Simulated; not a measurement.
# Sb4Ti4Eu2, PBE +U: a self-consistent calculation at fixed positions

Program: an electronic-structure code (development build), plane waves with its own PAW datasets. The cell is a known structure type with other elements put in, at an estimated volume. It was generated, and needn't be a real material.

## Input

Lengths are in Å, energies in eV and positions fractional. Keys for the starting density, mixing and convergence are left out.

```yaml
crystal:
  lattice:
    - [2.30855527, 3.99853827, 0.0]
    - [-2.30855427, 3.99853827, 7.73896196]
    - [4.61710954, 0.0, 7.73896196]
  atoms:
    - { symbol: Sb, position: [0.37, 0.2967, 0.9633] }
    - { symbol: Sb, position: [0.87, 0.7967, 0.4633] }
    - { symbol: Sb, position: [0.13, 0.2033, 0.5367] }
    - { symbol: Sb, position: [0.63, 0.7033, 0.0367] }
    - { symbol: Ti, position: [0.19, 0.4767, 0.1433] }
    - { symbol: Ti, position: [0.69, 0.9767, 0.6433] }
    - { symbol: Ti, position: [0.31, 0.0233, 0.3567] }
    - { symbol: Ti, position: [0.81, 0.5233, 0.8567] }
    - { symbol: Eu, position: [0.0, 0.0, 0.0] }
    - { symbol: Eu, position: [0.5, 0.5, 0.5] }
kpoints:
  mp_grid: { grid: [4, 3, 3], shift: [0.0, 0.0, 0.0] }
magnetization:
  spin_polarized: true
scf:
  occupations: { method: methfessel_paxton, width: 0.2222 }
hamiltonian:
  pseudopotentials: { kind: paw }
  xc: pbe
  hubbard:
    projectors: all-electron-ortho-atomic
    sites:
      - { species: Eu, l: f, u_eff: 3.92 }
      - { species: Ti, l: d, u_eff: 1.47 }
basis:
  ecutwfc: 420
```

## Result

- Free energy: -53468.9548 eV per cell, -5346.8955 eV per atom (its zero depends on the PAW datasets)
- Energy extrapolated to zero smearing: -53468.9569 eV per cell
- Valence electrons: 142
- k-points at the start of the run: 19
- Spin: collinear
- Total spin moment of the cell: about 21.9 μB

Electrons near each atom are the smooth valence density's integral over a sphere (radii in Å: Sb 1.40, Ti 1.40, Eu 1.40). The spheres may overlap, only waves up to 11 Å⁻¹ are summed, and the values aren't ionic charges. The spin moments are the program's own, from other spheres that don't overlap.

| Atom | Electrons | Spin moment, μB |
|---|---|---|
| Sb 1 | 13.33 | -0.10 |
| Sb 2 | 13.33 | -0.10 |
| Sb 3 | 13.33 | -0.10 |
| Sb 4 | 13.33 | -0.10 |
| Ti 5 | 10.70 | 1.46 |
| Ti 6 | 10.70 | 1.46 |
| Ti 7 | 10.70 | 1.46 |
| Ti 8 | 10.70 | 1.46 |
| Eu 9 | 14.82 | 6.98 |
| Eu 10 | 14.82 | 6.98 |

Long-wave Fourier components of the smooth valence density, as its integral over the cell times exp(-iG·r), in electrons:

| h k l | d, Å | Re | Im |
|---|---|---|---|
| 0 1 1 | 7.739 | -4.77 | 0.00 |
| 1 0 1 | 3.998 | -15.4 | 0.00 |
| 1 1 0 | 3.998 | -15.4 | 0.00 |
| 0 1 -1 | 3.998 | -15.5 | 0.00 |
| 0 2 2 | 3.869 | -16.9 | 0.00 |
| 1 0 -1 | 3.552 | 19.7 | 0.00 |
| 1 1 2 | 3.552 | 19.7 | 0.00 |
| 1 2 1 | 3.552 | 51.1 | 0.00 |
| 1 -1 0 | 3.552 | 51.1 | 0.00 |
| 0 0 2 | 3.552 | 51.2 | 0.00 |
| 0 2 0 | 3.552 | 19.8 | 0.00 |
| 1 2 3 | 2.781 | 13.9 | 0.00 |
| 1 3 2 | 2.781 | 53.8 | 0.00 |
| 1 -1 -2 | 2.781 | 13.9 | 0.00 |

This state isn't known to be the ground state.
